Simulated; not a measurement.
# N8Ge6, a composed functional: a self-consistent calculation at fixed positions

Program: an electronic-structure code (development build), plane waves with its own PAW datasets. The cell is a slab in vacuum. It was generated, and needn't be a real material.

## Input

Lengths are in Å, energies in eV and positions fractional. Keys for the starting density, mixing and convergence are left out.

```yaml
crystal:
  lattice:
    - [6.011459, 0.0, 0.0]
    - [-2.009241, 5.665041, 0.0]
    - [0.0, 0.0, 21.71120617]
  atoms:
    - { symbol: "N", position: [0.014039, 0.547241, 0.39150289] }
    - { symbol: "N", position: [0.994339, 0.966161, 0.60749195] }
    - { symbol: "N", position: [0.180782, 0.268101, 0.49157785] }
    - { symbol: "N", position: [0.50855, 0.547093, 0.59315534] }
    - { symbol: "N", position: [0.987344, 0.454103, 0.60849711] }
    - { symbol: "N", position: [0.264941, 0.795892, 0.50651952] }
    - { symbol: "N", position: [0.76459, 0.795194, 0.48145901] }
    - { symbol: "N", position: [0.685187, 0.269078, 0.49083312] }
    - { symbol: Ge, position: [0.05709, 0.958669, 0.52333183] }
    - { symbol: Ge, position: [0.240863, 0.509726, 0.55065265] }
    - { symbol: Ge, position: [0.6694, 0.329411, 0.57565508] }
    - { symbol: Ge, position: [0.741227, 0.510708, 0.43767833] }
    - { symbol: Ge, position: [0.542532, 0.961003, 0.46495869] }
    - { symbol: Ge, position: [0.167996, 0.321669, 0.40752935] }
kpoints:
  mp_grid: { grid: [3, 3, 1], shift: [0.0, 0.0, 0.0] }
magnetization:
  spin_polarized: false
scf:
  occupations: { method: fermi_dirac }
  lower_state_search: "off"
hamiltonian:
  pseudopotentials: { kind: paw }
  xc: { exchange: pbe, correlation: pbe }
efield:
  axis: 3
  dipole_correction: true
basis:
  ecutwfc: 420
```

## Result

- Free energy: -28827.9859 eV per cell, -2059.1419 eV per atom (its zero depends on the PAW datasets)
- Energy extrapolated to zero smearing: -28827.8451 eV per cell
- Valence electrons: 124
- k-points at the start of the run: 5
- Spin: not polarised

Electrons near each atom are the smooth valence density's integral over a sphere (radii in Å: N 1.02, Ge 1.40). The spheres may overlap, only waves up to 11 Å⁻¹ are summed, and the values aren't ionic charges.

| Atom | Electrons |
|---|---|
| N 1 | 4.71 |
| N 2 | 4.37 |
| N 3 | 5.04 |
| N 4 | 4.74 |
| N 5 | 4.59 |
| N 6 | 4.99 |
| N 7 | 4.88 |
| N 8 | 5.09 |
| Ge 9 | 13.99 |
| Ge 10 | 14.00 |
| Ge 11 | 13.40 |
| Ge 12 | 13.68 |
| Ge 13 | 13.56 |
| Ge 14 | 13.18 |

Long-wave Fourier components of the smooth valence density, as its integral over the cell times exp(-iG·r), in electrons:

| h k l | d, Å | Re | Im |
|---|---|---|---|
| 0 0 1 | 21.711 | -113 | 1.77 |
| 0 0 2 | 10.856 | 82.4 | -2.71 |
| 0 0 3 | 7.237 | -44.6 | 2.41 |
| 1 0 0 | 5.666 | 9.08 | -0.71 |
| 0 1 0 | 5.665 | -19.1 | -11.9 |
| 1 0 1 | 5.482 | -7.48 | -0.53 |
| 1 0 -1 | 5.482 | -5.59 | 1.64 |
| 0 1 1 | 5.481 | 13.9 | 10.2 |
| 0 1 -1 | 5.481 | 15.4 | 9.01 |
| 0 0 4 | 5.428 | 11.0 | -1.13 |
| 1 0 2 | 5.023 | 0.18 | 0.78 |
| 1 0 -2 | 5.023 | 0.67 | -1.41 |
| 0 1 2 | 5.022 | -2.00 | -3.53 |
| 0 1 -2 | 5.022 | -3.75 | -3.27 |

This state isn't known to be the ground state.
